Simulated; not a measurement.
# Li2O3Pr, r2SCAN: a self-consistent calculation at fixed positions

Program: an electronic-structure code (development build), plane waves with its own PAW datasets. The cell is strained, with displaced atoms. It was generated, and needn't be a real material.

## Input

Lengths are in Å, energies in eV and positions fractional. Keys for the starting density, mixing and convergence are left out.

```yaml
crystal:
  lattice:
    - [0.009475, 4.302097, -0.013878]
    - [4.781041, -2.140863, 0.067416]
    - [-0.044148, 0.01089, -3.565406]
  atoms:
    - { symbol: Li, position: [0.670671, 0.31726, 0.511844] }
    - { symbol: Li, position: [0.364416, 0.680491, 0.469082] }
    - { symbol: O, position: [0.499334, 0.013197, 0.954072] }
    - { symbol: O, position: [0.865985, 0.746665, 0.507659] }
    - { symbol: O, position: [0.154803, 0.264495, 0.487864] }
    - { symbol: Pr, position: [0.953098, 0.978204, 0.995062] }
kpoints:
  mp_grid: { grid: [5, 4, 5], shift: [0.5, 0.0, 0.5] }
magnetization:
  spin_polarized: false
scf:
  occupations: { method: fermi_dirac }
  lower_state_search: "off"
hamiltonian:
  pseudopotentials: { kind: paw }
  xc: r2scan
basis:
  ecutwfc: 500
```

## Result

- Free energy: -9071.6327 eV per cell, -1511.9388 eV per atom (its zero depends on the PAW datasets)
- Energy extrapolated to zero smearing: -9071.5536 eV per cell
- Valence electrons: 37
- k-points at the start of the run: 51
- Spin: not polarised

Electrons near each atom are the smooth valence density's integral over a sphere (radii in Å: Li 1.40, O 0.95, Pr 1.40). The spheres may overlap, only waves up to 11 Å⁻¹ are summed, and the values aren't ionic charges.

| Atom | Electrons |
|---|---|
| Li 1 | 3.02 |
| Li 2 | 3.07 |
| O 3 | 5.75 |
| O 4 | 5.81 |
| O 5 | 5.70 |
| Pr 6 | 10.98 |

Long-wave Fourier components of the smooth valence density, as its integral over the cell times exp(-iG·r), in electrons:

| h k l | d, Å | Re | Im |
|---|---|---|---|
| 0 1 0 | 4.785 | 11.8 | 0.70 |
| 1 0 0 | 3.930 | 6.09 | 2.03 |
| 1 -1 0 | 3.917 | 8.07 | 0.79 |
| 0 0 1 | 3.564 | -2.44 | 1.27 |
| 0 1 -1 | 2.893 | 11.6 | -1.15 |
| 0 1 1 | 2.825 | 11.2 | 1.88 |
| 1 -1 1 | 2.658 | -3.16 | -0.69 |
| 1 0 -1 | 2.646 | -1.97 | 2.36 |
| 1 0 1 | 2.635 | -3.61 | 0.45 |
| 1 -1 -1 | 2.616 | -4.81 | 1.48 |
| 1 1 0 | 2.568 | -3.43 | 2.51 |
| 1 -2 0 | 2.557 | -2.00 | -1.06 |
| 0 2 0 | 2.392 | -2.34 | 0.94 |
| 2 -1 0 | 2.151 | 15.5 | 0.28 |

This state isn't known to be the ground state.
